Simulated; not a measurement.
# Si4Sr2Pd4, r2SCAN: a self-consistent calculation at fixed positions

Program: an electronic-structure code (development build), plane waves with its own PAW datasets. The cell is a slab in vacuum. It was generated, and needn't be a real material.

## Input

Lengths are in Å, energies in eV and positions fractional. Keys for the starting density, mixing and convergence are left out.

```yaml
crystal:
  lattice:
    - [4.460232, 0.0, 0.0]
    - [-0.101601, 4.384441, 0.0]
    - [0.0, 0.0, 21.805319]
  atoms:
    - { symbol: Si, position: [0.826992, 0.699979, 0.195228] }
    - { symbol: Si, position: [0.243488, 0.208375, 0.410581] }
    - { symbol: Si, position: [0.86398, 0.855995, 0.082497] }
    - { symbol: Si, position: [0.269084, 0.254536, 0.301058] }
    - { symbol: Sr, position: [0.30237, 0.224372, 0.14722] }
    - { symbol: Sr, position: [0.728663, 0.690228, 0.362527] }
    - { symbol: Pd, position: [0.781333, 0.3148, 0.030397] }
    - { symbol: Pd, position: [0.243861, 0.740092, 0.254534] }
    - { symbol: Pd, position: [0.31643, 0.819048, 0.017143] }
    - { symbol: Pd, position: [0.739157, 0.185896, 0.249139] }
kpoints:
  mp_grid: { grid: [4, 4, 1], shift: [0.0, 0.5, 0.0] }
magnetization:
  spin_polarized: false
scf:
  occupations: { method: methfessel_paxton, width: 0.2592 }
  lower_state_search: "off"
hamiltonian:
  pseudopotentials: { kind: paw }
  xc: r2scan
basis:
  ecutwfc: 500
```

## Result

- Free energy: -37611.3352 eV per cell, -3761.1335 eV per atom (its zero depends on the PAW datasets)
- Energy extrapolated to zero smearing: -37611.3322 eV per cell
- Valence electrons: 108
- k-points at the start of the run: 8
- Spin: not polarised

Electrons near each atom are the smooth valence density's integral over a sphere (radii in Å: Si 1.40, Sr 1.40, Pd 1.40). The spheres may overlap, only waves up to 11 Å⁻¹ are summed, and the values aren't ionic charges.

| Atom | Electrons |
|---|---|
| Si 1 | 3.51 |
| Si 2 | 3.01 |
| Si 3 | 3.36 |
| Si 4 | 3.63 |
| Sr 5 | 8.11 |
| Sr 6 | 8.04 |
| Pd 7 | 17.19 |
| Pd 8 | 17.59 |
| Pd 9 | 17.09 |
| Pd 10 | 17.50 |

Long-wave Fourier components of the smooth valence density, as its integral over the cell times exp(-iG·r), in electrons:

| h k l | d, Å | Re | Im |
|---|---|---|---|
| 0 0 1 | 21.805 | 34.5 | -67.6 |
| 0 0 2 | 10.903 | -7.90 | -9.14 |
| 0 0 3 | 7.268 | 30.5 | 8.47 |
| 0 0 4 | 5.451 | 41.4 | -17.5 |
| 1 0 0 | 4.459 | -4.17 | 0.31 |
| 0 1 0 | 4.384 | 5.03 | -0.14 |
| 1 0 1 | 4.369 | -1.58 | -0.60 |
| 1 0 -1 | 4.369 | -2.77 | -3.44 |
| 0 0 5 | 4.361 | 21.3 | -37.1 |
| 0 1 1 | 4.298 | 2.10 | -7.26 |
| 0 1 -1 | 4.298 | 4.11 | 0.03 |
| 1 0 2 | 4.127 | -4.66 | 0.51 |
| 1 0 -2 | 4.127 | 1.20 | 1.39 |
| 0 1 2 | 4.068 | -11.6 | -2.51 |

This state isn't known to be the ground state.
